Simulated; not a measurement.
# Pt4In2Sr4, PBE: a self-consistent calculation at fixed positions

Program: an electronic-structure code (development build), plane waves with its own PAW datasets. The cell matches entry 7222640 of the Crystallography Open Database, at 1.024 times its volume per atom.

## Input

Lengths are in Å, energies in eV and positions fractional. Keys for the starting density, mixing and convergence are left out.

```yaml
crystal:
  lattice:
    - [5.175654, 3.0193, 0.0]
    - [5.175654, -3.0193, 0.0]
    - [1.907109, 0.0, -8.150214]
  atoms:
    - { symbol: Pt, position: [0.27382, 0.99836, 0.99744] }
    - { symbol: Pt, position: [0.00164, 0.72618, 0.50256] }
    - { symbol: Pt, position: [0.72618, 0.00164, 0.00256] }
    - { symbol: Pt, position: [0.99836, 0.27382, 0.49744] }
    - { symbol: In, position: [0.1312, 0.8688, 0.75] }
    - { symbol: In, position: [0.8688, 0.1312, 0.25] }
    - { symbol: Sr, position: [0.49302, 0.21062, 0.64778] }
    - { symbol: Sr, position: [0.78938, 0.50698, 0.85222] }
    - { symbol: Sr, position: [0.50698, 0.78938, 0.35222] }
    - { symbol: Sr, position: [0.21062, 0.49302, 0.14778] }
kpoints:
  mp_grid: { grid: [4, 4, 3], shift: [0.0, 0.0, 0.5] }
magnetization:
  spin_polarized: false
scf:
  occupations: { method: fermi_dirac }
  lower_state_search: "off"
hamiltonian:
  pseudopotentials: { kind: paw }
  xc: pbe
basis:
  ecutwfc: 420
```

## Result

- Free energy: -75472.8063 eV per cell, -7547.2806 eV per atom (its zero depends on the PAW datasets)
- Energy extrapolated to zero smearing: -75472.7319 eV per cell
- Valence electrons: 138
- k-points at the start of the run: 17
- Spin: not polarised

Electrons near each atom are the smooth valence density's integral over a sphere (radii in Å: Pt 1.40, In 1.40, Sr 1.40). The spheres may overlap, only waves up to 11 Å⁻¹ are summed, and the values aren't ionic charges.

| Atom | Electrons |
|---|---|
| Pt 1 | 16.95 |
| Pt 2 | 16.95 |
| Pt 3 | 16.95 |
| Pt 4 | 16.95 |
| In 5 | 11.59 |
| In 6 | 11.59 |
| Sr 7 | 8.07 |
| Sr 8 | 8.07 |
| Sr 9 | 8.07 |
| Sr 10 | 8.07 |

Long-wave Fourier components of the smooth valence density, as its integral over the cell times exp(-iG·r), in electrons:

| h k l | d, Å | Re | Im |
|---|---|---|---|
| 0 1 0 | 5.180 | 29.1 | 0.00 |
| 1 0 0 | 5.180 | 29.1 | 0.00 |
| 1 1 0 | 5.040 | 4.27 | 0.00 |
| 0 1 1 | 4.624 | 18.0 | 0.00 |
| 1 0 1 | 4.624 | -18.0 | 0.00 |
| 0 1 -1 | 4.157 | 27.4 | 0.00 |
| 1 0 -1 | 4.157 | -27.4 | 0.00 |
| 0 0 2 | 4.075 | 28.5 | 0.00 |
| 1 1 2 | 3.594 | -0.39 | 0.00 |
| 0 1 2 | 3.402 | 1.89 | 0.00 |
| 1 0 2 | 3.402 | 1.89 | 0.00 |
| 0 1 -2 | 3.035 | 18.8 | 0.00 |
| 1 0 -2 | 3.035 | 18.8 | 0.00 |
| 1 -1 0 | 3.019 | -12.0 | 0.00 |

This state isn't known to be the ground state.
